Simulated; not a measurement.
# La2Ge4Si2Li, PBE: a self-consistent calculation at fixed positions

Program: an electronic-structure code (development build), plane waves with its own PAW datasets. The cell is strained, with displaced atoms. It was generated, and needn't be a real material.

## Input

Lengths are in Å, energies in eV and positions fractional. Keys for the starting density, mixing and convergence are left out.

```yaml
crystal:
  lattice:
    - [4.15829, -0.019961, -0.02583]
    - [2.129858, -10.705079, 0.009251]
    - [0.027227, 0.009197, -4.625585]
  atoms:
    - { symbol: La, position: [0.190864, 0.654661, 0.022369] }
    - { symbol: La, position: [0.798494, 0.334434, 0.007262] }
    - { symbol: Ge, position: [0.051441, 0.89132, 0.487673] }
    - { symbol: Ge, position: [0.934273, 0.116545, 0.478943] }
    - { symbol: Ge, position: [0.458463, 0.113555, 0.020231] }
    - { symbol: Ge, position: [0.567143, 0.879882, 0.991729] }
    - { symbol: Si, position: [0.317554, 0.424168, 0.498223] }
    - { symbol: Si, position: [0.701792, 0.574428, 0.523246] }
    - { symbol: Li, position: [0.9634, 0.009011, 0.023772] }
kpoints:
  mp_grid: { grid: [5, 2, 4], shift: [0.5, 0.5, 0.5] }
magnetization:
  spin_polarized: false
scf:
  occupations: { method: fermi_dirac }
  lower_state_search: "off"
hamiltonian:
  pseudopotentials: { kind: paw }
  xc: pbe
basis:
  ecutwfc: 420
```

## Result

- Free energy: -31159.0542 eV per cell, -3462.1171 eV per atom (its zero depends on the PAW datasets)
- Energy extrapolated to zero smearing: -31158.9864 eV per cell
- Valence electrons: 89
- k-points at the start of the run: 20
- Spin: not polarised

Electrons near each atom are the smooth valence density's integral over a sphere (radii in Å: La 1.40, Ge 1.40, Si 1.40, Li 1.40). The spheres may overlap, only waves up to 11 Å⁻¹ are summed, and the values aren't ionic charges.

| Atom | Electrons |
|---|---|
| La 1 | 8.19 |
| La 2 | 8.22 |
| Ge 3 | 12.81 |
| Ge 4 | 12.83 |
| Ge 5 | 12.91 |
| Ge 6 | 12.86 |
| Si 7 | 3.16 |
| Si 8 | 3.14 |
| Li 9 | 3.58 |

Long-wave Fourier components of the smooth valence density, as its integral over the cell times exp(-iG·r), in electrons:

| h k l | d, Å | Re | Im |
|---|---|---|---|
| 0 1 0 | 10.695 | 26.2 | -0.66 |
| 0 2 0 | 5.347 | 5.33 | -0.80 |
| 0 0 1 | 4.625 | 11.3 | -4.64 |
| 0 1 -1 | 4.252 | 0.45 | 2.80 |
| 0 1 1 | 4.239 | -2.50 | -2.02 |
| 1 1 0 | 4.089 | 9.71 | 2.60 |
| 1 0 0 | 4.074 | 4.48 | 3.40 |
| 1 2 0 | 3.607 | -4.83 | -0.61 |
| 1 -1 0 | 3.577 | -5.50 | 2.17 |
| 0 3 0 | 3.565 | -11.8 | 0.73 |
| 0 2 -1 | 3.505 | -2.40 | 0.03 |
| 0 2 1 | 3.491 | -7.84 | -0.56 |
| 1 1 1 | 3.080 | -28.0 | -0.79 |
| 1 0 1 | 3.077 | -31.7 | -0.53 |

This state isn't known to be the ground state.
